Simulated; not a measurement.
# Ba3O14Zn3Y2As2, PBE: a self-consistent calculation at fixed positions

Program: an electronic-structure code (development build), plane waves with its own PAW datasets. The cell is a stack of two films. It was generated, and needn't be a real material.

## Input

Lengths are in Å, energies in eV and positions fractional. Keys for the starting density, mixing and convergence are left out.

```yaml
crystal:
  lattice:
    - [5.842213, 0.059279, 0.015763]
    - [2.266534, -5.363458, 0.074002]
    - [0.030798, -0.145321, 11.674329]
  atoms:
    - { symbol: Ba, position: [0.184702, 0.009857, 0.244453] }
    - { symbol: Ba, position: [0.544592, 0.312178, 0.444521] }
    - { symbol: Ba, position: [0.854912, 0.668376, 0.057512] }
    - { symbol: O, position: [0.315046, 0.235599, 0.088969] }
    - { symbol: O, position: [0.790096, 0.955577, 0.275317] }
    - { symbol: O, position: [0.500275, 0.779609, 0.473604] }
    - { symbol: O, position: [0.909865, 0.06831, 0.036489] }
    - { symbol: O, position: [0.082905, 0.360939, 0.412243] }
    - { symbol: O, position: [0.604565, 0.541125, 0.231255] }
    - { symbol: Zn, position: [0.203526, 0.067136, 0.524323] }
    - { symbol: Zn, position: [0.620747, 0.231245, 0.148459] }
    - { symbol: Zn, position: [0.777765, 0.656049, 0.347624] }
    - { symbol: "Y", position: [0.478523, 0.872009, 0.763664] }
    - { symbol: "Y", position: [0.099998, 0.484456, 0.655824] }
    - { symbol: As, position: [0.282327, 0.629738, 0.972396] }
    - { symbol: As, position: [0.869584, 0.264743, 0.873226] }
    - { symbol: O, position: [0.439132, 0.181861, 0.636781] }
    - { symbol: O, position: [0.679939, 0.07887, 0.880321] }
    - { symbol: O, position: [0.810291, 0.822504, 0.638535] }
    - { symbol: O, position: [0.338884, 0.72358, 0.591983] }
    - { symbol: O, position: [0.142399, 0.163137, 0.793334] }
    - { symbol: O, position: [0.257779, 0.63123, 0.808211] }
    - { symbol: O, position: [0.775053, 0.526112, 0.78029] }
    - { symbol: O, position: [0.453531, 0.838364, 0.96033] }
kpoints:
  mp_grid: { grid: [4, 4, 2], shift: [0.5, 0.0, 0.0] }
magnetization:
  spin_polarized: false
scf:
  occupations: { method: gaussian, width: 0.0643 }
  lower_state_search: "off"
hamiltonian:
  pseudopotentials: { kind: paw }
  xc: pbe
basis:
  ecutwfc: 420
```

## Result

- Free energy: -53161.0699 eV per cell, -2215.0446 eV per atom (its zero depends on the PAW datasets)
- Energy extrapolated to zero smearing: -53161.0572 eV per cell
- Valence electrons: 202
- k-points at the start of the run: 16
- Spin: not polarised

Electrons near each atom are the smooth valence density's integral over a sphere (radii in Å: Ba 1.40, O 0.95, Zn 1.40, Y 1.40, As 1.40). The spheres may overlap, only waves up to 11 Å⁻¹ are summed, and the values aren't ionic charges.

| Atom | Electrons |
|---|---|
| Ba 1 | 7.44 |
| Ba 2 | 7.44 |
| Ba 3 | 7.55 |
| O 4 | 5.54 |
| O 5 | 5.63 |
| O 6 | 5.53 |
| O 7 | 5.55 |
| O 8 | 5.58 |
| O 9 | 5.61 |
| Zn 10 | 11.60 |
| Zn 11 | 11.68 |
| Zn 12 | 11.62 |
| Y 13 | 9.25 |
| Y 14 | 9.20 |
| As 15 | 14.32 |
| As 16 | 15.30 |
| O 17 | 5.65 |
| O 18 | 5.60 |
| O 19 | 5.53 |
| O 20 | 5.52 |
| O 21 | 5.81 |
| O 22 | 5.63 |
| O 23 | 5.79 |
| O 24 | 5.65 |

Long-wave Fourier components of the smooth valence density, as its integral over the cell times exp(-iG·r), in electrons:

| h k l | d, Å | Re | Im |
|---|---|---|---|
| 0 0 1 | 11.671 | 10.6 | 13.6 |
| 0 0 2 | 5.836 | 3.32 | 7.38 |
| 1 0 0 | 5.404 | -8.88 | 0.71 |
| 0 1 0 | 5.385 | 1.81 | -1.06 |
| 0 1 1 | 4.937 | -4.84 | -6.19 |
| 1 0 -1 | 4.913 | -16.4 | 5.11 |
| 1 0 1 | 4.895 | 20.9 | 14.8 |
| 1 1 0 | 4.844 | -3.50 | -15.4 |
| 0 1 -1 | 4.844 | 1.42 | -3.90 |
| 1 1 1 | 4.503 | 35.6 | 9.61 |
| 1 1 -1 | 4.445 | 18.1 | 15.0 |
| 0 1 2 | 4.008 | -1.83 | -6.51 |
| 1 0 -2 | 3.975 | 12.3 | -31.3 |
| 1 0 2 | 3.956 | -17.6 | -13.8 |

This state isn't known to be the ground state.
